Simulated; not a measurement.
# AmSb, r2SCAN with spin-orbit coupling: a self-consistent calculation at fixed positions

Program: an electronic-structure code (development build), plane waves with its own PAW datasets. The cell matches entry 1008975 of the Crystallography Open Database, at 1.018 times its volume per atom.

## Input

Lengths are in Å, energies in eV and positions fractional. Keys for the starting density, mixing and convergence are left out.

```yaml
crystal:
  lattice:
    - [0.0, 3.138268, 3.138268]
    - [3.138268, 0.0, 3.138268]
    - [3.138268, 3.138268, 0.0]
  atoms:
    - { symbol: Am, position: [0.0, 0.0, 0.0] }
    - { symbol: Sb, position: [0.5, 0.5, 0.5] }
kpoints:
  mp_grid: { grid: [5, 5, 5], shift: [0.0, 0.0, 0.0] }
magnetization:
  noncollinear: true
  spin_orbit: true
scf:
  occupations: { method: fermi_dirac }
hamiltonian:
  pseudopotentials: { kind: paw_fr }
  xc: r2scan
basis:
  ecutwfc: 500
```

## Result

- Free energy: -22081.6225 eV per cell, -11040.8112 eV per atom (its zero depends on the PAW datasets)
- Energy extrapolated to zero smearing: -22081.5826 eV per cell
- Valence electrons: 32
- k-points at the start of the run: 10
- Spin: spinor wavefunctions, with every site's spin moment under 0.01 μB

Electrons near each atom are the smooth valence density's integral over a sphere (radii in Å: Am 1.40, Sb 1.40). The spheres may overlap, only waves up to 11 Å⁻¹ are summed, and the values aren't ionic charges.

| Atom | Electrons |
|---|---|
| Am 1 | 14.22 |
| Sb 2 | 13.32 |

Long-wave Fourier components of the smooth valence density, as the integral over the cell of the density times exp(-iG·r), in electrons:

| h k l | d, Å | Re | Im |
|---|---|---|---|
| 0 0 1 | 3.624 | -0.06 | 0.00 |
| 0 1 0 | 3.624 | -0.06 | 0.00 |
| 1 0 0 | 3.624 | -0.06 | 0.00 |
| 1 1 1 | 3.624 | -0.06 | 0.00 |
| 0 1 1 | 3.138 | 18.2 | 0.00 |
| 1 0 1 | 3.138 | 18.2 | 0.00 |
| 1 1 0 | 3.138 | 18.2 | 0.00 |
| 0 1 -1 | 2.219 | 12.2 | 0.00 |
| 1 0 -1 | 2.219 | 12.2 | 0.00 |
| 1 1 2 | 2.219 | 12.2 | 0.00 |
| 1 2 1 | 2.219 | 12.2 | 0.00 |
| 1 -1 0 | 2.219 | 12.2 | 0.00 |
| 2 1 1 | 2.219 | 12.2 | 0.00 |
| 0 1 2 | 1.892 | -1.24 | 0.00 |

A later search on this cell and these settings reached a lower state, so the state above isn't the ground state. An open f shell has many self-consistent states, and a run often ends in a higher one.
